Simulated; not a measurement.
# Ti2O2, r2SCAN: a self-consistent calculation at fixed positions

Program: an electronic-structure code (development build), plane waves with its own PAW datasets. The cell is a known structure type with other elements put in, at an estimated volume. It was generated, and needn't be a real material.

## Input

Lengths are in Å, energies in eV and positions fractional. Keys for the starting density, mixing and convergence are left out.

```yaml
crystal:
  lattice:
    - [4.55391311, 2.27695655, 2.27695655]
    - [2.27695655, 4.55391311, 2.27695655]
    - [2.27695655, 2.27695655, 4.55391311]
  atoms:
    - { symbol: Ti, position: [0.0, 0.0, 0.0], spin: 2.0 }
    - { symbol: Ti, position: [0.5, 0.5, 0.5], spin: 2.0 }
    - { symbol: O, position: [0.25, 0.25, 0.25] }
    - { symbol: O, position: [0.75, 0.75, 0.75] }
kpoints:
  mp_grid: { grid: [7, 7, 7], shift: [0.0, 0.0, 0.0] }
magnetization:
  spin_polarized: true
scf:
  occupations: { method: fermi_dirac, width: 0.0332 }
hamiltonian:
  pseudopotentials: { kind: paw }
  xc: r2scan
basis:
  ecutwfc: 500
```

## Result

- Free energy: -6150.1495 eV per cell, -1537.5374 eV per atom (its zero depends on the PAW datasets)
- Energy extrapolated to zero smearing: -6150.1447 eV per cell
- Valence electrons: 36
- k-points at the start of the run: 172 (the crystal's symmetry wasn't imposed)
- Spin: collinear
- Total spin moment of the cell: about 0.0 μB

Electrons near each atom are the smooth valence density's integral over a sphere (radii in Å: Ti 1.40, O 0.95). The spheres may overlap, only waves up to 11 Å⁻¹ are summed, and the values aren't ionic charges. The spin moments are the program's own, from other spheres that don't overlap.

| Atom | Electrons | Spin moment, μB |
|---|---|---|
| Ti 1 | 10.87 | 1.18 |
| Ti 2 | 10.87 | -1.18 |
| O 3 | 5.70 | 0.00 |
| O 4 | 5.70 | 0.00 |

Long-wave Fourier components of the smooth valence density, as its integral over the cell times exp(-iG·r), in electrons:

| h k l | d, Å | Re | Im |
|---|---|---|---|
| 0 1 1 | 2.629 | 4.99 | 0.00 |
| 1 0 1 | 2.629 | 4.99 | 0.00 |
| 1 1 0 | 2.629 | 4.99 | 0.00 |
| 2 2 2 | 2.629 | 4.99 | 0.00 |
| 1 1 2 | 2.277 | 18.5 | 0.00 |
| 1 2 1 | 2.277 | 18.5 | 0.00 |
| 2 1 1 | 2.277 | 18.5 | 0.00 |
| 0 1 -1 | 1.610 | 11.1 | 0.00 |
| 1 0 -1 | 1.610 | 11.1 | 0.00 |
| 1 -1 0 | 1.610 | 11.1 | 0.00 |
| 3 2 3 | 1.610 | 11.1 | 0.00 |
| 2 3 3 | 1.610 | 11.1 | 0.00 |
| 3 3 2 | 1.610 | 11.1 | 0.00 |
| 0 0 2 | 1.373 | 2.07 | 0.00 |

This state isn't known to be the ground state.
